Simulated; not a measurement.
# I2Cl4Cs2O, r2SCAN: a self-consistent calculation at fixed positions

Program: an electronic-structure code (development build), plane waves with its own PAW datasets. The cell is a known structure type with other elements put in, then strained and with its atoms displaced. It was generated, and needn't be a real material.

## Input

Lengths are in Å, energies in eV and positions fractional. Keys for the starting density, mixing and convergence are left out.

```yaml
crystal:
  lattice:
    - [-3.901933, 4.237027, 4.16814]
    - [4.265985, -4.226211, 4.488197]
    - [3.914805, 4.239082, -4.158339]
  atoms:
    - { symbol: I, position: [0.355542, 0.346891, 0.997375] }
    - { symbol: I, position: [0.665577, 0.657463, 0.997628] }
    - { symbol: Cl, position: [0.18484, 0.198696, 0.397537] }
    - { symbol: Cl, position: [0.207838, 0.799618, 0.006838] }
    - { symbol: Cl, position: [0.796416, 0.809055, 0.599781] }
    - { symbol: Cl, position: [0.818923, 0.214103, 0.022303] }
    - { symbol: Cs, position: [0.754026, 0.237469, 0.504672] }
    - { symbol: Cs, position: [0.251199, 0.760379, 0.501012] }
    - { symbol: O, position: [0.00678, 0.994234, 0.008575] }
kpoints:
  mp_grid: { grid: [3, 3, 3], shift: [0.0, 0.0, 0.0] }
magnetization:
  spin_polarized: false
scf:
  occupations: { method: fermi_dirac }
  lower_state_search: "off"
hamiltonian:
  pseudopotentials: { kind: paw }
  xc: r2scan
basis:
  ecutwfc: 500
```

## Result

- Free energy: -31334.4753 eV per cell, -3481.6084 eV per atom (its zero depends on the PAW datasets)
- Energy extrapolated to zero smearing: -31334.4466 eV per cell
- Valence electrons: 86
- k-points at the start of the run: 14
- Spin: not polarised

Electrons near each atom are the smooth valence density's integral over a sphere (radii in Å: I 1.40, Cl 1.28, Cs 1.40, O 0.95). The spheres may overlap, only waves up to 11 Å⁻¹ are summed, and the values aren't ionic charges.

| Atom | Electrons |
|---|---|
| I 1 | 14.99 |
| I 2 | 14.99 |
| Cl 3 | 6.05 |
| Cl 4 | 6.05 |
| Cl 5 | 6.06 |
| Cl 6 | 6.06 |
| Cs 7 | 6.67 |
| Cs 8 | 6.67 |
| O 9 | 5.17 |

Long-wave Fourier components of the smooth valence density, as its integral over the cell times exp(-iG·r), in electrons:

| h k l | d, Å | Re | Im |
|---|---|---|---|
| 0 1 0 | 6.190 | -2.75 | 0.20 |
| 1 0 0 | 6.056 | -2.63 | 0.81 |
| 0 1 -1 | 6.042 | -4.90 | 0.95 |
| 0 0 1 | 5.887 | 23.8 | -0.75 |
| 1 -1 0 | 5.870 | 23.7 | -0.27 |
| 1 0 -1 | 5.701 | -3.91 | 1.56 |
| 1 1 -1 | 4.317 | 5.47 | 0.96 |
| 1 -1 1 | 4.238 | 24.3 | -1.66 |
| 1 -1 -1 | 4.080 | 23.1 | -2.88 |
| 1 1 0 | 3.587 | 6.11 | -0.73 |
| 0 2 -1 | 3.578 | 5.42 | 0.67 |
| 1 0 1 | 3.503 | -12.1 | -0.86 |
| 1 -2 1 | 3.491 | -11.2 | 0.37 |
| 0 1 1 | 3.481 | -13.7 | -0.26 |

This state isn't known to be the ground state.
